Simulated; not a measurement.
# Cd2Pd6N8, r2SCAN +U: a self-consistent calculation at fixed positions

Program: an electronic-structure code (development build), plane waves with its own PAW datasets. The cell is a known structure type with other elements put in, then strained and with its atoms displaced. It was generated, and needn't be a real material.

## Input

Lengths are in Å, energies in eV and positions fractional. Keys for the starting density, mixing and convergence are left out.

```yaml
crystal:
  lattice:
    - [5.558954, 0.037526, -0.001757]
    - [0.037526, 5.660922, 0.01542]
    - [-0.001757, 0.01542, 5.592621]
  atoms:
    - { symbol: Cd, position: [0.993008, 0.991073, 0.01463] }
    - { symbol: Cd, position: [0.478349, 0.492207, 0.475011] }
    - { symbol: Pd, position: [0.256223, 0.038963, 0.506356] }
    - { symbol: Pd, position: [0.523698, 0.71741, 0.027071] }
    - { symbol: Pd, position: [0.719219, 0.959337, 0.511576] }
    - { symbol: Pd, position: [0.528368, 0.193042, 0.025359] }
    - { symbol: Pd, position: [0.990404, 0.503872, 0.795275] }
    - { symbol: Pd, position: [0.009526, 0.490459, 0.299594] }
    - { symbol: "N", position: [0.21329, 0.273771, 0.237198] }
    - { symbol: "N", position: [0.289593, 0.754936, 0.689482] }
    - { symbol: "N", position: [0.708331, 0.755677, 0.237404] }
    - { symbol: "N", position: [0.739474, 0.210281, 0.697026] }
    - { symbol: "N", position: [0.746054, 0.745585, 0.756727] }
    - { symbol: "N", position: [0.75663, 0.23155, 0.34103] }
    - { symbol: "N", position: [0.240974, 0.286615, 0.779107] }
    - { symbol: "N", position: [0.258154, 0.729692, 0.233393] }
kpoints:
  mp_grid: { grid: [3, 3, 3], shift: [0.5, 0.0, 0.5] }
magnetization:
  spin_polarized: false
scf:
  occupations: { method: gaussian, width: 0.0125 }
  lower_state_search: "off"
hamiltonian:
  pseudopotentials: { kind: paw }
  xc: r2scan
  hubbard:
    projectors: all-electron-ortho-atomic
    sites: [{ species: Pd, l: d, u_eff: 2.11 }]
basis:
  ecutwfc: 500
```

## Result

- Free energy: -61500.5101 eV per cell, -3843.7819 eV per atom (its zero depends on the PAW datasets)
- Energy extrapolated to zero smearing: -61500.5094 eV per cell
- Valence electrons: 188
- k-points at the start of the run: 14
- Spin: not polarised

Electrons near each atom are the smooth valence density's integral over a sphere (radii in Å: Cd 1.40, Pd 1.40, N 1.02). The spheres may overlap, only waves up to 11 Å⁻¹ are summed, and the values aren't ionic charges.

| Atom | Electrons |
|---|---|
| Cd 1 | 18.72 |
| Cd 2 | 19.04 |
| Pd 3 | 17.82 |
| Pd 4 | 18.82 |
| Pd 5 | 18.93 |
| Pd 6 | 17.46 |
| Pd 7 | 17.88 |
| Pd 8 | 18.28 |
| N 9 | 5.14 |
| N 10 | 4.76 |
| N 11 | 5.53 |
| N 12 | 4.89 |
| N 13 | 5.08 |
| N 14 | 4.95 |
| N 15 | 4.84 |
| N 16 | 4.93 |

Eigenvalues of the Hubbard occupation matrices (for one spin):

- Pd 3 4d: 0.64 0.91 0.94 0.96 0.98
- Pd 4 4d: 0.63 0.87 0.90 0.93 0.97
- Pd 5 4d: 0.62 0.88 0.92 0.93 0.95
- Pd 6 4d: 0.70 0.91 0.94 0.97 0.98
- Pd 7 4d: 0.65 0.91 0.93 0.95 0.97
- Pd 8 4d: 0.62 0.91 0.93 0.94 0.97

Long-wave Fourier components of the smooth valence density, as its integral over the cell times exp(-iG·r), in electrons:

| h k l | d, Å | Re | Im |
|---|---|---|---|
| 0 1 0 | 5.660 | 0.90 | 0.64 |
| 0 0 1 | 5.593 | -3.97 | -7.43 |
| 1 0 0 | 5.559 | -4.53 | 3.17 |
| 1 1 0 | 3.993 | -8.41 | 2.97 |
| 0 1 1 | 3.989 | 5.15 | 6.74 |
| 0 1 -1 | 3.967 | 6.38 | 1.41 |
| 1 0 -1 | 3.944 | 9.58 | 0.58 |
| 1 0 1 | 3.941 | 4.73 | 9.54 |
| 1 -1 0 | 3.940 | 4.72 | 9.42 |
| 1 1 1 | 3.255 | 1.88 | -4.69 |
| 1 1 -1 | 3.244 | 3.20 | 3.47 |
| 1 -1 -1 | 3.227 | -3.21 | 1.21 |
| 1 -1 1 | 3.214 | 3.92 | -4.89 |
| 0 2 0 | 2.830 | 24.4 | -8.30 |

This state isn't known to be the ground state.
